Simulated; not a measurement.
# ICoF4, r2SCAN0: a self-consistent calculation at fixed positions

Program: an electronic-structure code (development build), plane waves with its own PAW datasets. The cell is a known structure type with other elements put in, at an estimated volume. It was generated, and needn't be a real material.

## Input

Lengths are in Å, energies in eV and positions fractional. Keys for the starting density, mixing and convergence are left out.

```yaml
crystal:
  lattice:
    - [3.718302, 0.0, 0.0]
    - [0.0, 3.718302, 0.0]
    - [0.0, 0.0, 6.546103]
  atoms:
    - { symbol: I, position: [0.0, 0.0, 0.0] }
    - { symbol: Co, position: [0.5, 0.5, 0.5], spin: 3.0 }
    - { symbol: F, position: [0.5, 0.0, 0.5] }
    - { symbol: F, position: [0.0, 0.5, 0.5] }
    - { symbol: F, position: [0.5, 0.5, 0.21] }
    - { symbol: F, position: [0.5, 0.5, 0.79] }
kpoints:
  mp_grid: { grid: [5, 5, 3], shift: [0, 0, 0] }
magnetization:
  spin_polarized: true
scf:
  occupations: { method: fermi_dirac }
hamiltonian:
  pseudopotentials: { kind: paw }
  xc: r2scan0
basis:
  ecutwfc: 500
```

## Result

- Free energy: -15892.1189 eV per cell, -2648.6865 eV per atom (its zero depends on the PAW datasets)
- Energy extrapolated to zero smearing: -15892.1188 eV per cell
- Valence electrons: 62
- k-points at the start of the run: 12
- Spin: collinear
- Total spin moment of the cell: about 6.0 μB

Electrons near each atom are the smooth valence density's integral over a sphere (radii in Å: I 1.40, Co 1.39, F 0.96). The spheres may overlap, only waves up to 11 Å⁻¹ are summed, and the values aren't ionic charges. The spin moments are the program's own, from other spheres that don't overlap.

| Atom | Electrons | Spin moment, μB |
|---|---|---|
| I 1 | 14.63 | 1.30 |
| Co 2 | 17.45 | 3.27 |
| F 3 | 6.84 | 0.14 |
| F 4 | 6.84 | 0.14 |
| F 5 | 6.73 | 0.25 |
| F 6 | 6.73 | 0.25 |

Long-wave Fourier components of the smooth valence density, as its integral over the cell times exp(-iG·r), in electrons:

| h k l | d, Å | Re | Im |
|---|---|---|---|
| 0 0 1 | 6.546 | -10.8 | 0.00 |
| 0 1 0 | 3.718 | -13.7 | 0.00 |
| 1 0 0 | 3.718 | -13.7 | 0.00 |
| 0 0 2 | 3.273 | 24.7 | 0.00 |
| 0 1 1 | 3.233 | 20.2 | 0.00 |
| 0 1 -1 | 3.233 | 20.3 | 0.00 |
| 1 0 1 | 3.233 | 20.1 | 0.00 |
| 1 0 -1 | 3.233 | 20.3 | 0.00 |
| 1 1 0 | 2.629 | 20.1 | 0.00 |
| 1 -1 0 | 2.629 | 20.3 | 0.00 |
| 0 1 2 | 2.457 | 5.74 | 0.00 |
| 0 1 -2 | 2.457 | 6.05 | 0.00 |
| 1 0 2 | 2.457 | 5.74 | 0.00 |
| 1 0 -2 | 2.457 | 6.05 | 0.00 |

This state isn't known to be the ground state. A hybrid can settle in a wrong state on a partly filled d or f shell, so these values are doubtful.
